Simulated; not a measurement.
# O4Bi2Be2, PBE: a self-consistent calculation at fixed positions

Program: an electronic-structure code (development build), plane waves with its own PAW datasets. The cell is a known structure type with other elements put in, then strained and with its atoms displaced. It was generated, and needn't be a real material.

## Input

Lengths are in Å, energies in eV and positions fractional. Keys for the starting density, mixing and convergence are left out.

```yaml
crystal:
  lattice:
    - [2.527282, 4.495262, -0.016489]
    - [-2.528813, 4.496146, 0.019844]
    - [-2.559522, 1.500671, 4.505887]
  atoms:
    - { symbol: O, position: [0.511368, 0.474734, 0.007322] }
    - { symbol: O, position: [0.978634, 0.473252, 0.007788] }
    - { symbol: O, position: [0.521008, 0.977065, 0.971319] }
    - { symbol: O, position: [0.534538, 0.004232, 0.512986] }
    - { symbol: Bi, position: [0.108513, 0.764684, 0.381296] }
    - { symbol: Bi, position: [0.864069, 0.229565, 0.598462] }
    - { symbol: Be, position: [0.391465, 0.240231, 0.142064] }
    - { symbol: Be, position: [0.588807, 0.775516, 0.857927] }
kpoints:
  mp_grid: { grid: [4, 5, 4], shift: [0.5, 0.5, 0.0] }
magnetization:
  spin_polarized: false
scf:
  occupations: { method: fermi_dirac }
  lower_state_search: "off"
hamiltonian:
  pseudopotentials: { kind: paw }
  xc: pbe
basis:
  ecutwfc: 420
```

## Result

- Free energy: -27246.9324 eV per cell, -3405.8666 eV per atom (its zero depends on the PAW datasets)
- Energy extrapolated to zero smearing: -27246.8854 eV per cell
- Valence electrons: 58
- k-points at the start of the run: 40
- Spin: not polarised

Electrons near each atom are the smooth valence density's integral over a sphere (radii in Å: O 0.95, Bi 1.40, Be 1.31). The spheres may overlap, only waves up to 11 Å⁻¹ are summed, and the values aren't ionic charges.

| Atom | Electrons |
|---|---|
| O 1 | 5.72 |
| O 2 | 5.61 |
| O 3 | 5.75 |
| O 4 | 5.69 |
| Bi 5 | 12.59 |
| Bi 6 | 12.58 |
| Be 7 | 4.10 |
| Be 8 | 6.16 |

Long-wave Fourier components of the smooth valence density, as its integral over the cell times exp(-iG·r), in electrons:

| h k l | d, Å | Re | Im |
|---|---|---|---|
| 0 0 1 | 4.487 | -4.61 | -0.14 |
| 1 1 0 | 4.263 | 4.39 | 1.73 |
| 0 1 1 | 4.205 | -1.01 | 2.02 |
| 1 0 0 | 4.173 | 2.67 | 4.07 |
| 1 1 1 | 3.740 | -3.46 | -4.27 |
| 1 0 -1 | 3.707 | -2.34 | 1.90 |
| 0 1 0 | 3.666 | 2.28 | -0.98 |
| 1 1 -1 | 2.693 | -14.5 | -1.40 |
| 0 1 2 | 2.691 | -14.3 | -1.16 |
| 1 0 1 | 2.659 | -14.5 | -2.69 |
| 1 2 1 | 2.579 | 12.5 | 0.32 |
| 2 1 0 | 2.578 | 13.5 | -1.54 |
| 1 -1 -1 | 2.528 | 13.2 | 0.76 |
| 1 1 2 | 2.310 | -11.3 | -1.95 |

This state isn't known to be the ground state.
